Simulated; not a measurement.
# Li4Sn2Cu2, a composed functional: a self-consistent calculation at fixed positions

Program: an electronic-structure code (development build), plane waves with its own PAW datasets. The cell is a slab in vacuum. It was generated, and needn't be a real material.

## Input

Lengths are in Å, energies in eV and positions fractional. Keys for the starting density, mixing and convergence are left out.

```yaml
crystal:
  lattice:
    - [4.403027, 0.0, 0.0]
    - [2.284246, 3.857174, 0.0]
    - [0.0, 0.0, 23.25384571]
  atoms:
    - { symbol: Li, position: [0.762851, 0.796531, 0.47558553] }
    - { symbol: Li, position: [0.066848, 0.14458, 0.63446906] }
    - { symbol: Sn, position: [0.141971, 0.097336, 0.40656358] }
    - { symbol: Sn, position: [0.429226, 0.490626, 0.54785831] }
    - { symbol: Cu, position: [0.816359, 0.786586, 0.36553094] }
    - { symbol: Cu, position: [0.059972, 0.174141, 0.52257893] }
    - { symbol: Li, position: [0.415541, 0.455353, 0.44861634] }
    - { symbol: Li, position: [0.736142, 0.860974, 0.60132831] }
kpoints:
  mp_grid: { grid: [5, 5, 1], shift: [0.0, 0.0, 0.0] }
magnetization:
  spin_polarized: false
scf:
  occupations: { method: gaussian, width: 0.1714 }
  lower_state_search: "off"
hamiltonian:
  pseudopotentials: { kind: paw }
  xc: { exchange: r2scan, correlation: pbe }
efield:
  axis: 3
  dipole_correction: true
  amplitude: 0.18
basis:
  ecutwfc: 500
```

## Result

- Free energy: -26157.5791 eV per cell, -3269.6974 eV per atom (its zero depends on the PAW datasets)
- Energy extrapolated to zero smearing: -26157.5546 eV per cell
- Valence electrons: 78
- k-points at the start of the run: 13
- Spin: not polarised

Electrons near each atom are the smooth valence density's integral over a sphere (radii in Å: Li 1.40, Sn 1.40, Cu 1.40). The spheres may overlap, only waves up to 11 Å⁻¹ are summed, and the values aren't ionic charges.

| Atom | Electrons |
|---|---|
| Li 1 | 2.83 |
| Li 2 | 2.47 |
| Sn 3 | 12.31 |
| Sn 4 | 12.43 |
| Cu 5 | 18.25 |
| Cu 6 | 18.64 |
| Li 7 | 3.08 |
| Li 8 | 2.66 |

Long-wave Fourier components of the smooth valence density, as its integral over the cell times exp(-iG·r), in electrons:

| h k l | d, Å | Re | Im |
|---|---|---|---|
| 0 0 1 | 23.254 | -66.2 | -12.5 |
| 0 0 2 | 11.627 | 37.5 | 15.1 |
| 0 0 3 | 7.751 | -8.06 | -4.64 |
| 0 0 4 | 5.814 | -8.05 | -13.3 |
| 0 0 5 | 4.651 | 7.01 | 28.6 |
| 0 0 6 | 3.876 | 4.16 | -33.4 |
| 1 1 0 | 3.859 | -3.45 | -9.83 |
| 0 1 0 | 3.857 | 10.3 | -3.57 |
| 1 1 1 | 3.807 | 3.61 | 22.2 |
| 1 1 -1 | 3.807 | -4.26 | -0.02 |
| 0 1 1 | 3.805 | 3.49 | 0.55 |
| 0 1 -1 | 3.805 | -18.5 | 14.2 |
| 1 0 0 | 3.788 | 18.5 | -0.95 |
| 1 0 1 | 3.739 | -7.00 | -2.61 |

This state isn't known to be the ground state.
